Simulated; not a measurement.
# Cr4Si2O8, r2SCAN: a self-consistent calculation at fixed positions

Program: an electronic-structure code (development build), plane waves with its own PAW datasets. The cell matches entry 9006276 of the Crystallography Open Database, at 1.015 times its volume per atom.

## Input

Lengths are in Å, energies in eV and positions fractional. Keys for the starting density, mixing and convergence are left out.

```yaml
crystal:
  lattice:
    - [0.0, 5.61227599, 4.82035667]
    - [2.86518021, 0.0, 4.82035667]
    - [2.86518021, 5.61227599, 0.0]
  atoms:
    - { symbol: Cr, position: [0.4816, 0.4816, 0.7684] }
    - { symbol: Cr, position: [0.7684, 0.7684, 0.4816] }
    - { symbol: Cr, position: [0.5184, 0.5184, 0.2316] }
    - { symbol: Cr, position: [0.2316, 0.2316, 0.5184] }
    - { symbol: Si, position: [0.125, 0.125, 0.125] }
    - { symbol: Si, position: [0.875, 0.875, 0.875] }
    - { symbol: O, position: [0.3229, 0.1401, 0.7747] }
    - { symbol: O, position: [0.1401, 0.3229, 0.2623] }
    - { symbol: O, position: [0.2623, 0.7747, 0.1401] }
    - { symbol: O, position: [0.7747, 0.2623, 0.3229] }
    - { symbol: O, position: [0.6771, 0.8599, 0.2253] }
    - { symbol: O, position: [0.8599, 0.6771, 0.7377] }
    - { symbol: O, position: [0.7377, 0.2253, 0.8599] }
    - { symbol: O, position: [0.2253, 0.7377, 0.6771] }
kpoints:
  mp_grid: { grid: [4, 4, 4], shift: [0.0, 0.0, 0.0] }
magnetization:
  spin_polarized: false
scf:
  occupations: { method: methfessel_paxton, width: 0.1483 }
  lower_state_search: "off"
hamiltonian:
  pseudopotentials: { kind: paw }
  xc: r2scan
basis:
  ecutwfc: 500
```

## Result

- Free energy: -19357.9084 eV per cell, -1382.7077 eV per atom (its zero depends on the PAW datasets)
- Energy extrapolated to zero smearing: -19357.9121 eV per cell
- Valence electrons: 112
- k-points at the start of the run: 18
- Spin: not polarised

Electrons near each atom are the smooth valence density's integral over a sphere (radii in Å: Cr 1.40, Si 1.40, O 0.95). The spheres may overlap, only waves up to 11 Å⁻¹ are summed, and the values aren't ionic charges.

| Atom | Electrons |
|---|---|
| Cr 1 | 13.35 |
| Cr 2 | 13.35 |
| Cr 3 | 13.35 |
| Cr 4 | 13.35 |
| Si 5 | 6.95 |
| Si 6 | 6.95 |
| O 7 | 5.86 |
| O 8 | 5.86 |
| O 9 | 5.86 |
| O 10 | 5.86 |
| O 11 | 5.86 |
| O 12 | 5.86 |
| O 13 | 5.86 |
| O 14 | 5.86 |

Long-wave Fourier components of the smooth valence density, as its integral over the cell times exp(-iG·r), in electrons:

| h k l | d, Å | Re | Im |
|---|---|---|---|
| 0 0 1 | 4.511 | -14.3 | 0.00 |
| 0 1 0 | 4.511 | -14.3 | 0.00 |
| 1 0 0 | 4.511 | -14.3 | 0.00 |
| 1 1 1 | 4.511 | 14.3 | 0.00 |
| 2 1 1 | 3.657 | 1.01 | 0.00 |
| 0 1 -1 | 3.657 | -1.01 | 0.00 |
| 1 0 2 | 2.979 | 0.37 | 0.00 |
| 1 -1 1 | 2.979 | -0.37 | 0.00 |
| 2 0 1 | 2.979 | 0.37 | 0.00 |
| 2 1 2 | 2.979 | 0.37 | 0.00 |
| 2 0 2 | 2.806 | -25.7 | 0.00 |
| 1 1 -1 | 2.719 | 27.3 | 0.00 |
| 1 2 0 | 2.719 | -27.3 | 0.00 |
| 2 1 0 | 2.719 | -27.3 | 0.00 |

This state isn't known to be the ground state.
